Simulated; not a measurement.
# Ge4Sc2, a composed functional +U: a self-consistent calculation at fixed positions

Program: an electronic-structure code (development build), plane waves with its own PAW datasets. The cell is a known structure type with other elements put in, at an estimated volume. It was generated, and needn't be a real material.

## Input

Lengths are in Å, energies in eV and positions fractional. Keys for the starting density, mixing and convergence are left out.

```yaml
crystal:
  lattice:
    - [0.0, 3.938977, 0.0]
    - [3.938977, 0.0, 0.0]
    - [1.969488, 1.969488, -6.63451]
  atoms:
    - { symbol: Ge, position: [0.415, 0.415, 0.17] }
    - { symbol: Ge, position: [0.165, 0.665, 0.67] }
    - { symbol: Ge, position: [0.335, 0.835, 0.33] }
    - { symbol: Ge, position: [0.585, 0.585, 0.83] }
    - { symbol: Sc, position: [0.0, 0.0, 0.0] }
    - { symbol: Sc, position: [0.75, 0.25, 0.5] }
kpoints:
  mp_grid: { grid: [5, 5, 3], shift: [0.5, 0.5, 0.0] }
magnetization:
  spin_polarized: false
scf:
  occupations: { method: gaussian, width: 0.0729 }
  lower_state_search: "off"
hamiltonian:
  pseudopotentials: { kind: paw }
  xc: { exchange: { rpw86: 0.52, slater: 0.48 }, correlation: pbe }
  hubbard:
    projectors: all-electron-ortho-atomic
    sites: [{ species: Sc, l: d, u_eff: 7.9 }]
basis:
  ecutwfc: 420
```

## Result

- Free energy: -21239.3548 eV per cell, -3539.8925 eV per atom (its zero depends on the PAW datasets)
- Energy extrapolated to zero smearing: -21239.3483 eV per cell
- Valence electrons: 78
- k-points at the start of the run: 24
- Spin: not polarised

Electrons near each atom are the smooth valence density's integral over a sphere (radii in Å: Ge 1.40, Sc 1.40). The spheres may overlap, only waves up to 11 Å⁻¹ are summed, and the values aren't ionic charges.

| Atom | Electrons |
|---|---|
| Ge 1 | 13.67 |
| Ge 2 | 13.67 |
| Ge 3 | 13.67 |
| Ge 4 | 13.67 |
| Sc 5 | 9.29 |
| Sc 6 | 9.29 |

Eigenvalues of the Hubbard occupation matrices (for one spin):

- Sc 5 3d: 0.13 0.15 0.15 0.16 0.16
- Sc 6 3d: 0.13 0.15 0.15 0.16 0.16

Long-wave Fourier components of the smooth valence density, as the integral over the cell of the density times exp(-iG·r), in electrons:

| h k l | d, Å | Re | Im |
|---|---|---|---|
| 0 1 1 | 3.776 | -11.5 | -11.5 |
| 1 0 1 | 3.776 | -11.5 | 11.5 |
| 0 1 0 | 3.776 | -11.5 | 11.5 |
| 1 0 0 | 3.776 | -11.5 | -11.5 |
| 0 0 2 | 3.317 | -8.75 | 0.00 |
| 0 1 2 | 2.942 | 6.63 | -6.63 |
| 0 1 -1 | 2.942 | 6.63 | 6.63 |
| 1 0 2 | 2.942 | 6.63 | 6.63 |
| 1 0 -1 | 2.942 | 6.63 | -6.63 |
| 1 1 0 | 2.568 | 27.6 | 0.00 |
| 1 1 2 | 2.568 | 27.6 | 0.00 |
| 1 -1 1 | 2.568 | 27.6 | 0.00 |
| 1 -1 -1 | 2.568 | 27.6 | 0.00 |
| 0 1 3 | 2.201 | 18.5 | 18.5 |

This state isn't known to be the ground state.
